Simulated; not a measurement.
# La2Co4, PBE: a self-consistent calculation at fixed positions

Program: an electronic-structure code (development build), plane waves with its own PAW datasets. The cell is a known structure type with other elements put in, then strained and with its atoms displaced. It was generated, and needn't be a real material.

## Input

Lengths are in Å, energies in eV and positions fractional. Keys for the starting density, mixing and convergence are left out.

```yaml
crystal:
  lattice:
    - [-0.06948, 3.86018, 3.881669]
    - [3.804622, -0.030795, 3.842983]
    - [3.794061, 3.810935, -0.020234]
  atoms:
    - { symbol: La, position: [0.022761, 0.996087, 0.979224] }
    - { symbol: La, position: [0.250937, 0.27003, 0.224707] }
    - { symbol: Co, position: [0.610397, 0.641555, 0.624723] }
    - { symbol: Co, position: [0.109405, 0.585448, 0.63783] }
    - { symbol: Co, position: [0.683337, 0.576353, 0.147858] }
    - { symbol: Co, position: [0.590512, 0.140512, 0.634296] }
kpoints:
  mp_grid: { grid: [4, 4, 4], shift: [0.0, 0.0, 0.5] }
magnetization:
  spin_polarized: false
scf:
  occupations: { method: fermi_dirac, width: 0.0868 }
  lower_state_search: "off"
hamiltonian:
  pseudopotentials: { kind: paw }
  xc: pbe
basis:
  ecutwfc: 420
```

## Result

- Free energy: -33003.8355 eV per cell, -5500.6393 eV per atom (its zero depends on the PAW datasets)
- Energy extrapolated to zero smearing: -33003.7033 eV per cell
- Valence electrons: 90
- k-points at the start of the run: 32
- Spin: not polarised

Electrons near each atom are the smooth valence density's integral over a sphere (radii in Å: La 1.40, Co 1.39). The spheres may overlap, only waves up to 11 Å⁻¹ are summed, and the values aren't ionic charges.

| Atom | Electrons |
|---|---|
| La 1 | 8.35 |
| La 2 | 8.35 |
| Co 3 | 16.44 |
| Co 4 | 16.50 |
| Co 5 | 16.49 |
| Co 6 | 16.48 |

Long-wave Fourier components of the smooth valence density, as its integral over the cell times exp(-iG·r), in electrons:

| h k l | d, Å | Re | Im |
|---|---|---|---|
| 1 0 0 | 4.509 | -11.7 | 13.8 |
| 0 1 0 | 4.449 | -19.8 | 7.89 |
| 0 0 1 | 4.433 | -13.2 | 15.1 |
| 1 1 1 | 4.402 | -12.4 | -14.8 |
| 1 1 0 | 3.872 | -7.53 | -0.84 |
| 1 0 1 | 3.850 | 10.3 | -2.52 |
| 0 1 1 | 3.833 | 0.75 | 0.61 |
| 1 -1 0 | 2.745 | 4.50 | -7.21 |
| 1 0 -1 | 2.745 | 6.50 | 3.41 |
| 2 1 1 | 2.736 | 5.09 | -8.82 |
| 0 1 -1 | 2.724 | 6.92 | -3.42 |
| 1 2 1 | 2.704 | 4.95 | 8.66 |
| 1 1 2 | 2.689 | 6.84 | 7.45 |
| 2 1 0 | 2.349 | 18.7 | 14.3 |

This state isn't known to be the ground state.
